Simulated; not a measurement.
# CrF6Ni, r2SCAN: a self-consistent calculation at fixed positions

Program: an electronic-structure code (development build), plane waves with its own PAW datasets. The cell is a known structure type with other elements put in, then strained and with its atoms displaced. It was generated, and needn't be a real material.

## Input

Lengths are in Å, energies in eV and positions fractional. Keys for the starting density, mixing and convergence are left out.

```yaml
crystal:
  lattice:
    - [4.889774, 0.012083, 0.006994]
    - [-2.434422, 4.298052, 0.014712]
    - [-0.000957, -2.851299, 4.224239]
  atoms:
    - { symbol: Cr, position: [0.001199, 0.014791, 0.993562], spin: 3.0 }
    - { symbol: F, position: [0.228084, 0.856539, 0.717727] }
    - { symbol: F, position: [0.856322, 0.115719, 0.769727] }
    - { symbol: F, position: [0.647277, 0.53209, 0.782934] }
    - { symbol: F, position: [0.726953, 0.080938, 0.231688] }
    - { symbol: F, position: [0.129466, 0.867493, 0.247021] }
    - { symbol: F, position: [0.375767, 0.490435, 0.235198] }
    - { symbol: Ni, position: [0.507266, 0.990825, 0.509832], spin: -2.0 }
kpoints:
  mp_grid: { grid: [5, 5, 4], shift: [0.5, 0.0, 0.0] }
magnetization:
  spin_polarized: true
scf:
  occupations: { method: fermi_dirac, width: 0.1272 }
hamiltonian:
  pseudopotentials: { kind: paw }
  xc: r2scan
basis:
  ecutwfc: 500
```

## Result

- Free energy: -14088.9154 eV per cell, -1761.1144 eV per atom (its zero depends on the PAW datasets)
- Energy extrapolated to zero smearing: -14088.8138 eV per cell
- Valence electrons: 74
- k-points at the start of the run: 51
- Spin: collinear
- Total spin moment of the cell: about 0.0 μB

Electrons near each atom are the smooth valence density's integral over a sphere (radii in Å: Cr 1.40, F 0.96, Ni 1.38). The spheres may overlap, only waves up to 11 Å⁻¹ are summed, and the values aren't ionic charges. The spin moments are the program's own, from other spheres that don't overlap.

| Atom | Electrons | Spin moment, μB |
|---|---|---|
| Cr 1 | 15.02 | 1.77 |
| F 2 | 6.81 | -0.06 |
| F 3 | 6.87 | -0.04 |
| F 4 | 6.77 | -0.04 |
| F 5 | 6.79 | -0.04 |
| F 6 | 6.75 | -0.07 |
| F 7 | 6.79 | -0.05 |
| Ni 8 | 18.56 | -1.86 |

Long-wave Fourier components of the smooth valence density, as the integral over the cell of the density times exp(-iG·r), in electrons:

| h k l | d, Å | Re | Im |
|---|---|---|---|
| 0 0 1 | 4.236 | -2.01 | 1.06 |
| 0 1 -1 | 4.066 | -4.86 | -3.67 |
| 1 0 0 | 4.048 | -4.32 | 1.51 |
| 1 -1 0 | 4.027 | -3.80 | 2.79 |
| 0 1 0 | 3.578 | 29.7 | 2.98 |
| 1 0 -1 | 3.528 | 29.3 | 0.80 |
| 1 -1 1 | 3.526 | 30.3 | 0.09 |
| 1 0 1 | 2.555 | 14.6 | 3.01 |
| 0 1 -2 | 2.546 | 14.0 | 0.93 |
| 1 -1 -1 | 2.545 | 17.8 | 1.54 |
| 1 1 -1 | 2.480 | 6.66 | -0.74 |
| 1 -2 1 | 2.469 | 8.08 | -0.40 |
| 2 -1 0 | 2.445 | 4.87 | -2.08 |
| 0 1 1 | 2.197 | -5.46 | -2.07 |

This state isn't known to be the ground state.
